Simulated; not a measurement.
# Rb2F8Br2, PBE with spin-orbit coupling: a self-consistent calculation at fixed positions

Program: an electronic-structure code (development build), plane waves with its own PAW datasets. The cell is a known structure type with other elements put in, at an estimated volume. It was generated, and needn't be a real material.

## Input

Lengths are in Å, energies in eV and positions fractional. Keys for the starting density, mixing and convergence are left out.

```yaml
crystal:
  lattice:
    - [0.0, 6.292494, 0.0]
    - [6.292494, 0.0, 0.0]
    - [3.146247, 3.146247, -5.660185]
  atoms:
    - { symbol: Rb, position: [0.25, 0.25, 0.5] }
    - { symbol: Rb, position: [0.75, 0.75, 0.5] }
    - { symbol: F, position: [0.773, 0.273, 0.758] }
    - { symbol: F, position: [0.273, 0.469, 0.758] }
    - { symbol: F, position: [0.469, 0.969, 0.758] }
    - { symbol: F, position: [0.969, 0.773, 0.758] }
    - { symbol: F, position: [0.727, 0.531, 0.242] }
    - { symbol: F, position: [0.227, 0.727, 0.242] }
    - { symbol: F, position: [0.031, 0.227, 0.242] }
    - { symbol: F, position: [0.531, 0.031, 0.242] }
    - { symbol: Br, position: [0.5, 0.0, 0.0] }
    - { symbol: Br, position: [0.0, 0.5, 0.0] }
kpoints:
  mp_grid: { grid: [4, 4, 3], shift: [0.0, 0.0, 0.0] }
magnetization:
  noncollinear: true
  spin_orbit: true
scf:
  occupations: { method: fermi_dirac }
hamiltonian:
  pseudopotentials: { kind: paw_fr }
  xc: pbe
basis:
  ecutwfc: 420
```

## Result

- Free energy: -18567.4688 eV per cell, -1547.2891 eV per atom (its zero depends on the PAW datasets)
- Energy extrapolated to zero smearing: -18567.4688 eV per cell
- Valence electrons: 88
- k-points at the start of the run: 17
- Spin: spinor wavefunctions, with every site's spin moment under 0.01 μB

Electrons near each atom are the smooth valence density's integral over a sphere (radii in Å: Rb 1.40, F 0.96, Br 1.40). The spheres may overlap, only waves up to 11 Å⁻¹ are summed, and the values aren't ionic charges.

| Atom | Electrons |
|---|---|
| Rb 1 | 7.48 |
| Rb 2 | 7.48 |
| F 3 | 6.66 |
| F 4 | 6.66 |
| F 5 | 6.66 |
| F 6 | 6.66 |
| F 7 | 6.66 |
| F 8 | 6.66 |
| F 9 | 6.66 |
| F 10 | 6.66 |
| Br 11 | 6.49 |
| Br 12 | 6.49 |

Long-wave Fourier components of the smooth valence density, as its integral over the cell times exp(-iG·r), in electrons:

| h k l | d, Å | Re | Im |
|---|---|---|---|
| 0 0 1 | 5.660 | -1.04 | 0.00 |
| 1 1 1 | 4.449 | -13.2 | 0.00 |
| 1 -1 0 | 4.449 | -13.2 | 0.00 |
| 1 1 0 | 3.498 | -17.3 | 0.00 |
| 1 1 2 | 3.498 | -17.3 | 0.00 |
| 1 -1 1 | 3.498 | -17.3 | 0.00 |
| 1 -1 -1 | 3.498 | -17.3 | 0.00 |
| 0 2 1 | 3.146 | -0.55 | 0.00 |
| 2 0 1 | 3.146 | -0.55 | 0.00 |
| 0 0 2 | 2.830 | -29.5 | 0.00 |
| 0 2 0 | 2.750 | -4.07 | 0.00 |
| 0 2 2 | 2.750 | -4.07 | 0.00 |
| 2 0 0 | 2.750 | -4.07 | 0.00 |
| 2 0 2 | 2.750 | -4.07 | 0.00 |

This state isn't known to be the ground state.
